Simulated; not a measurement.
# Sb2Au2Ba2, a composed functional: a self-consistent calculation at fixed positions

Program: an electronic-structure code (development build), plane waves with its own PAW datasets. The cell is a known structure type with other elements put in, then strained and with its atoms displaced. It was generated, and needn't be a real material.

## Input

Lengths are in Å, energies in eV and positions fractional. Keys for the starting density, mixing and convergence are left out.

```yaml
crystal:
  lattice:
    - [2.358778, 4.039256, -0.04292]
    - [-2.452367, 4.09329, -0.01622]
    - [-0.048527, -0.062058, 8.68883]
  atoms:
    - { symbol: Sb, position: [0.325385, 0.315858, 0.248597] }
    - { symbol: Sb, position: [0.655904, 0.694395, 0.750752] }
    - { symbol: Au, position: [0.332376, 0.339671, 0.751968] }
    - { symbol: Au, position: [0.68275, 0.674818, 0.254081] }
    - { symbol: Ba, position: [0.00141, 0.000683, 0.986695] }
    - { symbol: Ba, position: [0.989013, 0.004639, 0.501646] }
kpoints:
  mp_grid: { grid: [5, 4, 2], shift: [0.5, 0.5, 0.0] }
magnetization:
  spin_polarized: false
scf:
  occupations: { method: methfessel_paxton, width: 0.2936 }
  lower_state_search: "off"
hamiltonian:
  pseudopotentials: { kind: paw }
  xc:
    exchange: { pbe: { weight: 1.0, kappa: 0.493, mu: 0.1812 } }
    correlation: lda
basis:
  ecutwfc: 420
```

## Result

- Free energy: -51281.4925 eV per cell, -8546.9154 eV per atom (its zero depends on the PAW datasets)
- Energy extrapolated to zero smearing: -51281.4953 eV per cell
- Valence electrons: 88
- k-points at the start of the run: 20
- Spin: not polarised

Electrons near each atom are the smooth valence density's integral over a sphere (radii in Å: Sb 1.40, Au 1.40, Ba 1.40). The spheres may overlap, only waves up to 11 Å⁻¹ are summed, and the values aren't ionic charges.

| Atom | Electrons |
|---|---|
| Sb 1 | 13.31 |
| Sb 2 | 13.34 |
| Au 3 | 17.96 |
| Au 4 | 17.95 |
| Ba 5 | 7.42 |
| Ba 6 | 7.41 |

Long-wave Fourier components of the smooth valence density, as the integral over the cell of the density times exp(-iG·r), in electrons:

| h k l | d, Å | Re | Im |
|---|---|---|---|
| 0 0 1 | 8.688 | -0.08 | 0.78 |
| 0 0 2 | 4.344 | -41.3 | 1.89 |
| 0 1 0 | 4.182 | -12.0 | 0.76 |
| 1 0 0 | 4.099 | -13.8 | 0.29 |
| 1 1 0 | 4.065 | -18.8 | 1.27 |
| 0 1 1 | 3.772 | 4.47 | -0.39 |
| 0 1 -1 | 3.764 | -4.47 | -0.38 |
| 1 0 -1 | 3.732 | -6.51 | 0.89 |
| 1 1 -1 | 3.703 | 6.30 | -2.80 |
| 1 0 1 | 3.683 | 6.46 | -2.65 |
| 1 1 1 | 3.662 | -6.20 | 3.19 |
| 0 1 2 | 3.016 | 24.7 | -0.75 |
| 0 1 -2 | 3.009 | 25.6 | -0.97 |
| 1 0 -2 | 3.007 | 27.0 | 0.10 |

This state isn't known to be the ground state.
